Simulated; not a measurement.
# Pd6Mn6Sc, a composed functional: a self-consistent calculation at fixed positions

Program: an electronic-structure code (development build), plane waves with its own PAW datasets. The cell is a known structure type with other elements put in, at an estimated volume. It was generated, and needn't be a real material.

## Input

Lengths are in Å, energies in eV and positions fractional. Keys for the starting density, mixing and convergence are left out.

```yaml
crystal:
  lattice:
    - [4.986385, 0.0, 0.0]
    - [-2.493192, 4.318339, 0.0]
    - [0.0, 0.0, 7.80276]
  atoms:
    - { symbol: Pd, position: [0.0, 0.0, 0.166] }
    - { symbol: Pd, position: [0.0, 0.0, 0.834] }
    - { symbol: Mn, position: [0.5, 0.0, 0.252] }
    - { symbol: Mn, position: [0.5, 0.5, 0.252] }
    - { symbol: Mn, position: [0.0, 0.5, 0.252] }
    - { symbol: Mn, position: [0.0, 0.5, 0.748] }
    - { symbol: Mn, position: [0.5, 0.5, 0.748] }
    - { symbol: Mn, position: [0.5, 0.0, 0.748] }
    - { symbol: Sc, position: [0.0, 0.0, 0.5] }
    - { symbol: Pd, position: [0.3333, 0.6667, 0.0] }
    - { symbol: Pd, position: [0.6666, 0.3333, 0.0] }
    - { symbol: Pd, position: [0.3333, 0.6667, 0.5] }
    - { symbol: Pd, position: [0.6666, 0.3333, 0.5] }
kpoints:
  mp_grid: { grid: [4, 4, 3], shift: [0.0, 0.0, 0.5] }
magnetization:
  spin_polarized: false
scf:
  occupations: { method: fermi_dirac }
  lower_state_search: "off"
hamiltonian:
  pseudopotentials: { kind: paw }
  xc: { exchange: r2scan, correlation: pbe }
basis:
  ecutwfc: 500
```

## Result

- Free energy: -67466.6634 eV per cell, -5189.7433 eV per atom (its zero depends on the PAW datasets)
- Energy extrapolated to zero smearing: -67466.3413 eV per cell
- Valence electrons: 209
- k-points at the start of the run: 14
- Spin: not polarised

Electrons near each atom are the smooth valence density's integral over a sphere (radii in Å: Pd 1.40, Mn 1.40, Sc 1.40). The spheres may overlap, only waves up to 11 Å⁻¹ are summed, and the values aren't ionic charges.

| Atom | Electrons |
|---|---|
| Pd 1 | 17.55 |
| Pd 2 | 17.55 |
| Mn 3 | 15.19 |
| Mn 4 | 15.19 |
| Mn 5 | 15.19 |
| Mn 6 | 15.19 |
| Mn 7 | 15.19 |
| Mn 8 | 15.19 |
| Sc 9 | 9.68 |
| Pd 10 | 17.72 |
| Pd 11 | 17.72 |
| Pd 12 | 17.92 |
| Pd 13 | 17.92 |

Long-wave Fourier components of the smooth valence density, as its integral over the cell times exp(-iG·r), in electrons:

| h k l | d, Å | Re | Im |
|---|---|---|---|
| 0 0 1 | 7.803 | 5.89 | 0.00 |
| 0 1 0 | 4.318 | -16.7 | 0.00 |
| 1 0 0 | 4.318 | -16.7 | -0.01 |
| 1 -1 0 | 4.318 | -16.7 | -0.01 |
| 0 0 2 | 3.901 | -22.4 | 0.00 |
| 0 1 1 | 3.778 | 6.43 | 0.00 |
| 0 1 -1 | 3.778 | 6.43 | 0.00 |
| 1 0 1 | 3.778 | 6.43 | 0.00 |
| 1 0 -1 | 3.778 | 6.43 | 0.00 |
| 1 -1 1 | 3.778 | 6.43 | 0.00 |
| 1 -1 -1 | 3.778 | 6.43 | 0.00 |
| 0 1 2 | 2.895 | -7.38 | 0.00 |
| 0 1 -2 | 2.895 | -7.38 | 0.00 |
| 1 0 2 | 2.895 | -7.39 | -0.01 |

This state isn't known to be the ground state.
